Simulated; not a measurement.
# Fe4Dy2, r2SCAN: a self-consistent calculation at fixed positions

Program: an electronic-structure code (development build), plane waves with its own PAW datasets. The cell is a known structure type with other elements put in, at an estimated volume. It was generated, and needn't be a real material.

## Input

Lengths are in Å, energies in eV and positions fractional. Keys for the starting density, mixing and convergence are left out.

```yaml
crystal:
  lattice:
    - [0.0, 3.618557, 3.618557]
    - [3.618557, 0.0, 3.618557]
    - [3.618557, 3.618557, 0.0]
  atoms:
    - { symbol: Fe, position: [0.625, 0.625, 0.625] }
    - { symbol: Fe, position: [0.125, 0.625, 0.625] }
    - { symbol: Fe, position: [0.625, 0.625, 0.125] }
    - { symbol: Fe, position: [0.625, 0.125, 0.625] }
    - { symbol: Dy, position: [0.0, 0.0, 0.0] }
    - { symbol: Dy, position: [0.25, 0.25, 0.25] }
kpoints:
  mp_grid: { grid: [4, 4, 4], shift: [0.0, 0.0, 0.0] }
magnetization:
  spin_polarized: false
scf:
  occupations: { method: fermi_dirac }
  lower_state_search: standard
hamiltonian:
  pseudopotentials: { kind: paw }
  xc: r2scan
basis:
  ecutwfc: 500
```

## Result

- Free energy: -39167.0886 eV per cell, -6527.8481 eV per atom (its zero depends on the PAW datasets)
- Energy extrapolated to zero smearing: -39166.7254 eV per cell
- Valence electrons: 104
- k-points at the start of the run: 36 (the crystal's symmetry wasn't imposed)
- Spin: not polarised

Electrons near each atom are the smooth valence density's integral over a sphere (radii in Å: Fe 1.40, Dy 1.40). The spheres may overlap, only waves up to 11 Å⁻¹ are summed, and the values aren't ionic charges.

| Atom | Electrons |
|---|---|
| Fe 1 | 15.81 |
| Fe 2 | 15.81 |
| Fe 3 | 15.81 |
| Fe 4 | 15.81 |
| Dy 5 | 18.03 |
| Dy 6 | 18.03 |

Long-wave Fourier components of the smooth valence density, as its integral over the cell times exp(-iG·r), in electrons:

| h k l | d, Å | Re | Im |
|---|---|---|---|
| 0 0 1 | 4.178 | -3.54 | 3.54 |
| 0 1 0 | 4.178 | -3.54 | 3.54 |
| 1 0 0 | 4.178 | -3.54 | 3.54 |
| 1 1 1 | 4.178 | -3.54 | -3.54 |
| 0 1 -1 | 2.559 | 22.1 | 0.00 |
| 1 0 -1 | 2.559 | 22.1 | 0.00 |
| 1 1 2 | 2.559 | 22.1 | 0.00 |
| 1 2 1 | 2.559 | 22.1 | 0.00 |
| 1 -1 0 | 2.559 | 22.1 | 0.00 |
| 2 1 1 | 2.559 | 22.1 | 0.00 |
| 0 1 2 | 2.182 | 22.3 | 22.3 |
| 0 2 1 | 2.182 | 22.3 | 22.3 |
| 1 0 2 | 2.182 | 22.3 | 22.3 |
| 1 1 -1 | 2.182 | 22.3 | -22.3 |

This state isn't known to be the ground state.
